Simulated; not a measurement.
# SmRbO2, PBE: a self-consistent calculation at fixed positions

Program: an electronic-structure code (development build), plane waves with its own PAW datasets. The cell is a known structure type with other elements put in, then strained and with its atoms displaced. It was generated, and needn't be a real material.

## Input

Lengths are in Å, energies in eV and positions fractional. Keys for the starting density, mixing and convergence are left out.

```yaml
crystal:
  lattice:
    - [1.741172, 3.205029, -0.104934]
    - [-1.793201, 3.235068, -0.048119]
    - [-0.084586, -2.305228, 6.781394]
  atoms:
    - { symbol: Sm, position: [0.416904, 0.525487, 0.513883] }
    - { symbol: Rb, position: [0.938914, 0.023487, 0.985584] }
    - { symbol: O, position: [0.214598, 0.238826, 0.686382] }
    - { symbol: O, position: [0.78332, 0.828008, 0.366491] }
kpoints:
  mp_grid: { grid: [6, 6, 3], shift: [0.0, 0.0, 0.0] }
magnetization:
  spin_polarized: false
scf:
  occupations: { method: fermi_dirac }
  lower_state_search: "off"
hamiltonian:
  pseudopotentials: { kind: paw }
  xc: pbe
basis:
  ecutwfc: 420
```

## Result

- Free energy: -12646.8852 eV per cell, -3161.7213 eV per atom (its zero depends on the PAW datasets)
- Energy extrapolated to zero smearing: -12646.5334 eV per cell
- Valence electrons: 37
- k-points at the start of the run: 56
- Spin: not polarised

Electrons near each atom are the smooth valence density's integral over a sphere (radii in Å: Sm 1.40, Rb 1.40, O 0.95). The spheres may overlap, only waves up to 11 Å⁻¹ are summed, and the values aren't ionic charges.

| Atom | Electrons |
|---|---|
| Sm 1 | 14.00 |
| Rb 2 | 7.50 |
| O 3 | 5.62 |
| O 4 | 5.69 |

Long-wave Fourier components of the smooth valence density, as its integral over the cell times exp(-iG·r), in electrons:

| h k l | d, Å | Re | Im |
|---|---|---|---|
| 0 0 1 | 6.722 | -12.5 | 2.93 |
| 0 0 2 | 3.361 | 10.1 | 0.53 |
| 1 1 -1 | 3.201 | -3.15 | -3.35 |
| 0 1 0 | 3.086 | -1.98 | 0.22 |
| 1 1 0 | 3.023 | 4.36 | 5.71 |
| 1 0 0 | 3.016 | -1.68 | -2.77 |
| 1 0 -1 | 2.982 | 2.61 | 4.68 |
| 0 1 -1 | 2.976 | 3.88 | -1.20 |
| 1 1 -2 | 2.772 | 17.6 | 5.23 |
| 0 1 1 | 2.659 | 16.1 | -4.15 |
| 1 0 1 | 2.567 | 15.3 | 3.64 |
| 1 0 -2 | 2.506 | 3.45 | -1.88 |
| 0 1 -2 | 2.462 | 1.66 | -0.36 |
| 1 1 1 | 2.458 | 2.43 | -3.38 |

This state isn't known to be the ground state.
